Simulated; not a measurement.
# Ba2O6Mn2, PBE +U: a self-consistent calculation at fixed positions

Program: an electronic-structure code (development build), plane waves with its own PAW datasets. The cell matches entry 1524992 of the Crystallography Open Database, at 0.995 times its volume per atom.

## Input

Lengths are in Å, energies in eV and positions fractional. Keys for the starting density, mixing and convergence are left out.

```yaml
crystal:
  lattice:
    - [5.68435565, 0.0, 0.0]
    - [-2.84217782, 4.92279774, 0.0]
    - [0.0, 0.0, 4.79785972]
  atoms:
    - { symbol: Ba, position: [0.3333, 0.6667, 0.75] }
    - { symbol: Ba, position: [0.6666, 0.3333, 0.25] }
    - { symbol: O, position: [0.158, 0.316, 0.25] }
    - { symbol: O, position: [0.842, 0.158, 0.75] }
    - { symbol: O, position: [0.684, 0.842, 0.25] }
    - { symbol: O, position: [0.842, 0.684, 0.75] }
    - { symbol: O, position: [0.158, 0.842, 0.25] }
    - { symbol: O, position: [0.316, 0.158, 0.75] }
    - { symbol: Mn, position: [0.0, 0.0, 0.0] }
    - { symbol: Mn, position: [0.0, 0.0, 0.5] }
kpoints:
  mp_grid: { grid: [4, 4, 4], shift: [0.0, 0.0, 0.5] }
magnetization:
  spin_polarized: true
scf:
  occupations: { method: gaussian, width: 0.1321 }
hamiltonian:
  pseudopotentials: { kind: paw }
  xc: pbe
  hubbard:
    projectors: all-electron-ortho-atomic
    sites: [{ species: Mn, l: d, u: 3.35, j: 0.66 }]
basis:
  ecutwfc: 420
```

## Result

- Free energy: -23105.6964 eV per cell, -2310.5696 eV per atom (its zero depends on the PAW datasets)
- Energy extrapolated to zero smearing: -23105.6964 eV per cell
- Valence electrons: 86
- k-points at the start of the run: 32 (the crystal's symmetry wasn't imposed)
- Spin: collinear
- Total spin moment of the cell: about 0.0 μB

Electrons near each atom are the smooth valence density's integral over a sphere (radii in Å: Ba 1.40, O 0.95, Mn 1.40). The spheres may overlap, only waves up to 11 Å⁻¹ are summed, and the values aren't ionic charges. The spin moments are the program's own, from other spheres that don't overlap.

| Atom | Electrons | Spin moment, μB |
|---|---|---|
| Ba 1 | 7.37 | 0.00 |
| Ba 2 | 7.37 | 0.00 |
| O 3 | 5.64 | 0.00 |
| O 4 | 5.64 | 0.00 |
| O 5 | 5.64 | 0.00 |
| O 6 | 5.64 | 0.00 |
| O 7 | 5.64 | 0.00 |
| O 8 | 5.64 | 0.00 |
| Mn 9 | 15.55 | -2.48 |
| Mn 10 | 15.55 | 2.48 |

Long-wave Fourier components of the smooth valence density, as its integral over the cell times exp(-iG·r), in electrons:

| h k l | d, Å | Re | Im |
|---|---|---|---|
| 0 1 0 | 4.923 | 26.4 | 0.00 |
| 1 0 0 | 4.923 | 26.4 | 0.00 |
| 1 -1 0 | 4.923 | 26.4 | 0.00 |
| 0 1 1 | 3.436 | -0.08 | 0.00 |
| 0 1 -1 | 3.436 | 0.08 | 0.00 |
| 1 0 1 | 3.436 | 0.08 | 0.00 |
| 1 0 -1 | 3.436 | -0.08 | 0.00 |
| 1 -1 1 | 3.436 | -0.08 | 0.00 |
| 1 -1 -1 | 3.436 | 0.08 | 0.00 |
| 1 1 0 | 2.842 | 17.4 | 0.00 |
| 1 -2 0 | 2.842 | 17.4 | 0.00 |
| 2 -1 0 | 2.842 | 17.4 | 0.00 |
| 0 2 0 | 2.461 | 4.32 | 0.00 |
| 2 0 0 | 2.461 | 4.32 | 0.00 |

This state isn't known to be the ground state.
